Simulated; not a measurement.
# H8Br2B2, r2SCAN with spin-orbit coupling: a self-consistent calculation at fixed positions

Program: an electronic-structure code (development build), plane waves with its own PAW datasets. The cell is a known structure type with other elements put in, at an estimated volume. It was generated, and needn't be a real material.

## Input

Lengths are in Å, energies in eV and positions fractional. Keys for the starting density, mixing and convergence are left out.

```yaml
crystal:
  lattice:
    - [-7.282277, 0.0, 0.0]
    - [0.0, -2.996174, 2.987649]
    - [0.0, 2.996174, 2.987649]
  atoms:
    - { symbol: H, position: [0.75, 0.19602, 0.7549] }
    - { symbol: H, position: [0.25, 0.7549, 0.19602] }
    - { symbol: Br, position: [0.0, 0.0, 0.0] }
    - { symbol: Br, position: [0.5, 0.0, 0.0] }
    - { symbol: B, position: [0.75, 0.016, 0.48496] }
    - { symbol: B, position: [0.25, 0.48496, 0.016] }
    - { symbol: H, position: [0.90376, 0.82263, 0.47225] }
    - { symbol: H, position: [0.09624, 0.47225, 0.82263] }
    - { symbol: H, position: [0.59624, 0.82263, 0.47225] }
    - { symbol: H, position: [0.40376, 0.47225, 0.82263] }
    - { symbol: H, position: [0.75, 0.2399, 0.25086] }
    - { symbol: H, position: [0.25, 0.25086, 0.2399] }
kpoints:
  mp_grid: { grid: [3, 4, 4], shift: [0.5, 0.0, 0.0] }
magnetization:
  noncollinear: true
  spin_orbit: true
scf:
  occupations: { method: fermi_dirac }
hamiltonian:
  pseudopotentials: { kind: paw_fr }
  xc: r2scan
basis:
  ecutwfc: 500
```

## Result

- Free energy: -6011.4460 eV per cell, -500.9538 eV per atom (its zero depends on the PAW datasets)
- Energy extrapolated to zero smearing: -6011.4033 eV per cell
- Valence electrons: 28
- k-points at the start of the run: 14
- Spin: spinor wavefunctions, with every site's spin moment under 0.01 μB

Electrons near each atom are the smooth valence density's integral over a sphere (radii in Å: H 0.66, Br 1.40, B 1.15). The spheres may overlap, only waves up to 11 Å⁻¹ are summed, and the values aren't ionic charges.

| Atom | Electrons |
|---|---|
| H 1 | 0.65 |
| H 2 | 0.65 |
| Br 3 | 5.91 |
| Br 4 | 5.91 |
| B 5 | 2.91 |
| B 6 | 2.91 |
| H 7 | 0.64 |
| H 8 | 0.64 |
| H 9 | 0.64 |
| H 10 | 0.64 |
| H 11 | 0.66 |
| H 12 | 0.66 |

Long-wave Fourier components of the smooth valence density, as its integral over the cell times exp(-iG·r), in electrons:

| h k l | d, Å | Re | Im |
|---|---|---|---|
| 0 1 0 | 4.231 | 8.20 | -0.76 |
| 0 0 1 | 4.231 | 8.20 | -0.76 |
| 1 1 0 | 3.659 | 0.50 | 4.99 |
| 1 -1 0 | 3.659 | -0.50 | 4.99 |
| 1 0 1 | 3.659 | -0.50 | -4.99 |
| 1 0 -1 | 3.659 | 0.50 | -4.99 |
| 2 0 0 | 3.641 | 2.04 | 0.00 |
| 0 1 -1 | 2.996 | 1.62 | 0.00 |
| 0 1 1 | 2.988 | 2.04 | -2.04 |
| 1 1 -1 | 2.771 | 0.96 | 0.00 |
| 1 -1 1 | 2.771 | -0.96 | 0.00 |
| 2 0 1 | 2.760 | 4.39 | 1.68 |
| 2 0 -1 | 2.760 | 4.39 | -1.68 |
| 2 1 0 | 2.760 | 4.39 | 1.68 |

This state isn't known to be the ground state.
